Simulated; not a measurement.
# Pb2F6Cs2, r2SCAN: a self-consistent calculation at fixed positions

Program: an electronic-structure code (development build), plane waves with its own PAW datasets. The cell is a slab in vacuum. It was generated, and needn't be a real material.

## Input

Lengths are in Å, energies in eV and positions fractional. Keys for the starting density, mixing and convergence are left out.

```yaml
crystal:
  lattice:
    - [6.868243, 0.0, 0.0]
    - [-3.481836, 5.994795, 0.0]
    - [0.0, 0.0, 12.907293]
  atoms:
    - { symbol: Pb, position: [0.928695, 0.085366, 0.038718] }
    - { symbol: Pb, position: [0.648412, 0.453308, 0.26379] }
    - { symbol: F, position: [0.263597, 0.276423, 0.165873] }
    - { symbol: F, position: [0.921975, 0.631486, 0.359626] }
    - { symbol: F, position: [0.776434, 0.262, 0.176698] }
    - { symbol: F, position: [0.420539, 0.613446, 0.360279] }
    - { symbol: F, position: [0.755913, 0.787062, 0.170195] }
    - { symbol: F, position: [0.447293, 0.139942, 0.35999] }
    - { symbol: Cs, position: [0.261678, 0.823729, 0.151567] }
    - { symbol: Cs, position: [0.917972, 0.140787, 0.374609] }
kpoints:
  mp_grid: { grid: [3, 3, 1], shift: [0.5, 0.5, 0.0] }
magnetization:
  spin_polarized: false
scf:
  occupations: { method: methfessel_paxton, width: 0.0176 }
  lower_state_search: "off"
hamiltonian:
  pseudopotentials: { kind: paw }
  xc: r2scan
basis:
  ecutwfc: 500
```

## Result

- Free energy: -40076.1444 eV per cell, -4007.6144 eV per atom (its zero depends on the PAW datasets)
- Energy extrapolated to zero smearing: -40076.1444 eV per cell
- Valence electrons: 88
- k-points at the start of the run: 5
- Spin: not polarised

Electrons near each atom are the smooth valence density's integral over a sphere (radii in Å: Pb 1.40, F 0.96, Cs 1.40). The spheres may overlap, only waves up to 11 Å⁻¹ are summed, and the values aren't ionic charges.

| Atom | Electrons |
|---|---|
| Pb 1 | 11.70 |
| Pb 2 | 11.94 |
| F 3 | 6.63 |
| F 4 | 6.71 |
| F 5 | 6.68 |
| F 6 | 6.62 |
| F 7 | 6.66 |
| F 8 | 6.67 |
| Cs 9 | 6.66 |
| Cs 10 | 6.67 |

Long-wave Fourier components of the smooth valence density, as its integral over the cell times exp(-iG·r), in electrons:

| h k l | d, Å | Re | Im |
|---|---|---|---|
| 0 0 1 | 12.907 | 6.89 | -64.0 |
| 0 0 2 | 6.454 | -18.4 | 0.02 |
| 0 1 0 | 5.995 | 0.31 | -10.9 |
| 1 -1 0 | 5.980 | 10.2 | -1.42 |
| 1 0 0 | 5.939 | 2.77 | 15.0 |
| 0 1 1 | 5.437 | 6.09 | 2.83 |
| 0 1 -1 | 5.437 | 18.4 | -12.0 |
| 1 -1 1 | 5.426 | -2.23 | 3.80 |
| 1 -1 -1 | 5.426 | 14.7 | 14.9 |
| 1 0 1 | 5.395 | 21.8 | 7.51 |
| 1 0 -1 | 5.395 | -0.68 | -2.44 |
| 0 1 2 | 4.392 | 14.3 | -9.61 |
| 0 1 -2 | 4.392 | 19.9 | 9.11 |
| 1 -1 2 | 4.386 | 7.15 | 12.9 |

This state isn't known to be the ground state.
